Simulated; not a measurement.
# Pd4As4Se4, PBE with spin-orbit coupling: a self-consistent calculation at fixed positions

Program: an electronic-structure code (development build), plane waves with its own PAW datasets. The cell is a known structure type with other elements put in, at an estimated volume. It was generated, and needn't be a real material.

## Input

Lengths are in Å, energies in eV and positions fractional. Keys for the starting density, mixing and convergence are left out.

```yaml
crystal:
  lattice:
    - [6.056512, 0.0, 0.0]
    - [0.0, 6.056512, 0.0]
    - [0.0, 0.0, 6.056512]
  atoms:
    - { symbol: Pd, position: [0.99618, 0.99618, 0.99618] }
    - { symbol: Pd, position: [0.50382, 0.00382, 0.49618] }
    - { symbol: Pd, position: [0.49618, 0.50382, 0.00382] }
    - { symbol: Pd, position: [0.00382, 0.49618, 0.50382] }
    - { symbol: As, position: [0.62342, 0.62342, 0.62342] }
    - { symbol: As, position: [0.87658, 0.37658, 0.12342] }
    - { symbol: As, position: [0.12342, 0.87658, 0.37658] }
    - { symbol: As, position: [0.37658, 0.12342, 0.87658] }
    - { symbol: Se, position: [0.38203, 0.38203, 0.38203] }
    - { symbol: Se, position: [0.11797, 0.61797, 0.88203] }
    - { symbol: Se, position: [0.88203, 0.11797, 0.61797] }
    - { symbol: Se, position: [0.61797, 0.88203, 0.11797] }
kpoints:
  mp_grid: { grid: [3, 3, 3], shift: [0.0, 0.0, 0.0] }
magnetization:
  noncollinear: true
  spin_orbit: true
scf:
  occupations: { method: fermi_dirac }
hamiltonian:
  pseudopotentials: { kind: paw_fr }
  xc: pbe
basis:
  ecutwfc: 420
```

## Result

- Free energy: -69205.3901 eV per cell, -5767.1158 eV per atom (its zero depends on the PAW datasets)
- Energy extrapolated to zero smearing: -69205.2878 eV per cell
- Valence electrons: 196
- k-points at the start of the run: 4
- Spin: spinor wavefunctions, with every site's spin moment under 0.01 μB

Electrons near each atom are the smooth valence density's integral over a sphere (radii in Å: Pd 1.40, As 1.40, Se 1.40). The spheres may overlap, only waves up to 11 Å⁻¹ are summed, and the values aren't ionic charges.

| Atom | Electrons |
|---|---|
| Pd 1 | 17.55 |
| Pd 2 | 17.55 |
| Pd 3 | 17.55 |
| Pd 4 | 17.55 |
| As 5 | 14.02 |
| As 6 | 14.02 |
| As 7 | 14.02 |
| As 8 | 14.02 |
| Se 9 | 15.14 |
| Se 10 | 15.14 |
| Se 11 | 15.14 |
| Se 12 | 15.14 |

Long-wave Fourier components of the smooth valence density, as its integral over the cell times exp(-iG·r), in electrons:

| h k l | d, Å | Re | Im |
|---|---|---|---|
| 0 1 1 | 4.283 | 0.00 | 3.13 |
| 0 1 -1 | 4.283 | 0.00 | 3.13 |
| 1 0 1 | 4.283 | 0.00 | 3.13 |
| 1 0 -1 | 4.283 | 0.00 | -3.13 |
| 1 1 0 | 4.283 | 0.00 | 3.13 |
| 1 -1 0 | 4.283 | 0.00 | 3.13 |
| 1 1 1 | 3.497 | 16.8 | -0.41 |
| 1 1 -1 | 3.497 | 16.8 | 0.41 |
| 1 -1 1 | 3.497 | 16.8 | 0.41 |
| 1 -1 -1 | 3.497 | 16.8 | -0.41 |
| 0 0 2 | 3.028 | 51.4 | 0.00 |
| 0 2 0 | 3.028 | 51.4 | 0.00 |
| 2 0 0 | 3.028 | 51.4 | 0.00 |
| 0 1 2 | 2.709 | 0.00 | -1.18 |

This state isn't known to be the ground state.
